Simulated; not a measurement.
# WO3K, LDA +U: a self-consistent calculation at fixed positions

Program: an electronic-structure code (development build), plane waves with its own PAW datasets. The cell is a known structure type with other elements put in, at an estimated volume. It was generated, and needn't be a real material.

## Input

Lengths are in Å, energies in eV and positions fractional. Keys for the starting density, mixing and convergence are left out.

```yaml
crystal:
  lattice:
    - [4.05570142, 0.0, 0.0]
    - [0.0, 4.05570142, 0.0]
    - [0.0, 0.0, 4.05570142]
  symmetry: { detect: false, time_reversal: true }
  atoms:
    - { symbol: W, position: [0.0, 0.0, 0.0], spin: 1.0 }
    - { symbol: O, position: [0.5, 0.0, 0.0] }
    - { symbol: O, position: [0.0, 0.5, 0.0] }
    - { symbol: O, position: [0.0, 0.0, 0.5] }
    - { symbol: K, position: [0.5, 0.5, 0.5] }
kpoints:
  mp_grid: { grid: [5, 5, 5], shift: [0.5, 0.5, 0.5] }
magnetization:
  spin_polarized: true
scf:
  occupations: { method: gaussian, width: 0.0473 }
hamiltonian:
  pseudopotentials: { kind: paw }
  xc: lda
  hubbard:
    projectors: all-electron-ortho-atomic
    sites: [{ species: W, l: d, u_eff: 3.71 }]
basis:
  ecutwfc: 420
```

## Result

- Free energy: -13290.8278 eV per cell, -2658.1656 eV per atom (its zero depends on the PAW datasets)
- Energy extrapolated to zero smearing: -13290.8267 eV per cell
- Valence electrons: 41
- k-points at the start of the run: 63
- Spin: collinear
- Total spin moment of the cell: about 0.0 μB

Electrons near each atom are the smooth valence density's integral over a sphere (radii in Å: W 1.40, O 0.95, K 1.40). The spheres may overlap, only waves up to 11 Å⁻¹ are summed, and the values aren't ionic charges. The spin moments are the program's own, from other spheres that don't overlap.

| Atom | Electrons | Spin moment, μB |
|---|---|---|
| W 1 | 12.69 | 0.02 |
| O 2 | 5.67 | 0.00 |
| O 3 | 5.67 | 0.00 |
| O 4 | 5.67 | 0.00 |
| K 5 | 7.90 | 0.00 |

Eigenvalues of the Hubbard occupation matrices (spin up; spin down):

- W 1 5d: 0.34 0.34 0.45 0.45 0.45; 0.34 0.34 0.44 0.44 0.44

Long-wave Fourier components of the smooth valence density, as its integral over the cell times exp(-iG·r), in electrons:

| h k l | d, Å | Re | Im |
|---|---|---|---|
| 0 0 1 | 4.056 | 8.11 | 0.00 |
| 0 1 0 | 4.056 | 8.11 | 0.00 |
| 1 0 0 | 4.056 | 8.11 | 0.00 |
| 0 1 1 | 2.868 | 7.25 | 0.00 |
| 0 1 -1 | 2.868 | 7.25 | 0.00 |
| 1 0 1 | 2.868 | 7.25 | 0.00 |
| 1 0 -1 | 2.868 | 7.25 | 0.00 |
| 1 1 0 | 2.868 | 7.25 | 0.00 |
| 1 -1 0 | 2.868 | 7.25 | 0.00 |
| 1 1 1 | 2.342 | -9.50 | 0.00 |
| 1 1 -1 | 2.342 | -9.50 | 0.00 |
| 1 -1 1 | 2.342 | -9.50 | 0.00 |
| 1 -1 -1 | 2.342 | -9.50 | 0.00 |
| 0 0 2 | 2.028 | 16.2 | 0.00 |

This state isn't known to be the ground state.
